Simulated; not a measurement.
# Ta4Te4Se4Ga, a composed functional: a self-consistent calculation at fixed positions

Program: an electronic-structure code (development build), plane waves with its own PAW datasets. The cell is strained, with displaced atoms. It was generated, and needn't be a real material.

## Input

Lengths are in Å, energies in eV and positions fractional. Keys for the starting density, mixing and convergence are left out.

```yaml
crystal:
  lattice:
    - [0.014747, 5.37891, 5.32964]
    - [5.361024, 0.002849, 5.341538]
    - [5.35281, 5.382593, 0.011064]
  atoms:
    - { symbol: Ta, position: [0.596343, 0.613246, 0.588964] }
    - { symbol: Ta, position: [0.199001, 0.589874, 0.620231] }
    - { symbol: Ta, position: [0.59486, 0.580799, 0.202293] }
    - { symbol: Ta, position: [0.615649, 0.18734, 0.58671] }
    - { symbol: Te, position: [0.848802, 0.862693, 0.875213] }
    - { symbol: Te, position: [0.39339, 0.860743, 0.875844] }
    - { symbol: Te, position: [0.85819, 0.865355, 0.436438] }
    - { symbol: Te, position: [0.855451, 0.399777, 0.865267] }
    - { symbol: Se, position: [0.35415, 0.367807, 0.372173] }
    - { symbol: Se, position: [0.90683, 0.376438, 0.360753] }
    - { symbol: Se, position: [0.346861, 0.39768, 0.874141] }
    - { symbol: Se, position: [0.346288, 0.907379, 0.360494] }
    - { symbol: Ga, position: [0.005287, 0.974074, 0.023499] }
kpoints:
  mp_grid: { grid: [3, 3, 3], shift: [0.0, 0.0, 0.0] }
magnetization:
  spin_polarized: false
scf:
  occupations: { method: fermi_dirac }
  lower_state_search: "off"
hamiltonian:
  pseudopotentials: { kind: paw }
  xc: { exchange: b88, correlation: lda }
basis:
  ecutwfc: 420
```

## Result

- Free energy: -94361.4480 eV per cell, -7258.5729 eV per atom (its zero depends on the PAW datasets)
- Energy extrapolated to zero smearing: -94361.3462 eV per cell
- Valence electrons: 193
- k-points at the start of the run: 14
- Spin: not polarised

Electrons near each atom are the smooth valence density's integral over a sphere (radii in Å: Ta 1.40, Te 1.40, Se 1.40, Ga 1.40). The spheres may overlap, only waves up to 11 Å⁻¹ are summed, and the values aren't ionic charges.

| Atom | Electrons |
|---|---|
| Ta 1 | 11.30 |
| Ta 2 | 11.57 |
| Ta 3 | 11.31 |
| Ta 4 | 11.33 |
| Te 5 | 14.35 |
| Te 6 | 14.39 |
| Te 7 | 14.45 |
| Te 8 | 14.35 |
| Se 9 | 15.27 |
| Se 10 | 15.21 |
| Se 11 | 15.54 |
| Se 12 | 15.17 |
| Ga 13 | 12.29 |

Long-wave Fourier components of the smooth valence density, as its integral over the cell times exp(-iG·r), in electrons:

| h k l | d, Å | Re | Im |
|---|---|---|---|
| 1 1 1 | 6.192 | -13.7 | -11.6 |
| 0 1 0 | 6.188 | -14.9 | 11.8 |
| 0 0 1 | 6.175 | -14.0 | 8.84 |
| 1 0 0 | 6.169 | -9.75 | 5.87 |
| 1 0 1 | 5.379 | 10.9 | -2.21 |
| 0 1 1 | 5.349 | 7.48 | 1.45 |
| 1 1 0 | 5.330 | 12.0 | 1.52 |
| 1 1 2 | 3.796 | 15.2 | -0.59 |
| 1 -1 0 | 3.791 | 13.5 | 3.16 |
| 0 1 -1 | 3.787 | 15.2 | 6.66 |
| 2 1 1 | 3.786 | 14.9 | 4.02 |
| 1 2 1 | 3.784 | 12.7 | -4.20 |
| 1 0 -1 | 3.768 | 14.4 | 0.43 |
| 2 1 2 | 3.242 | 14.3 | -4.73 |

This state isn't known to be the ground state.
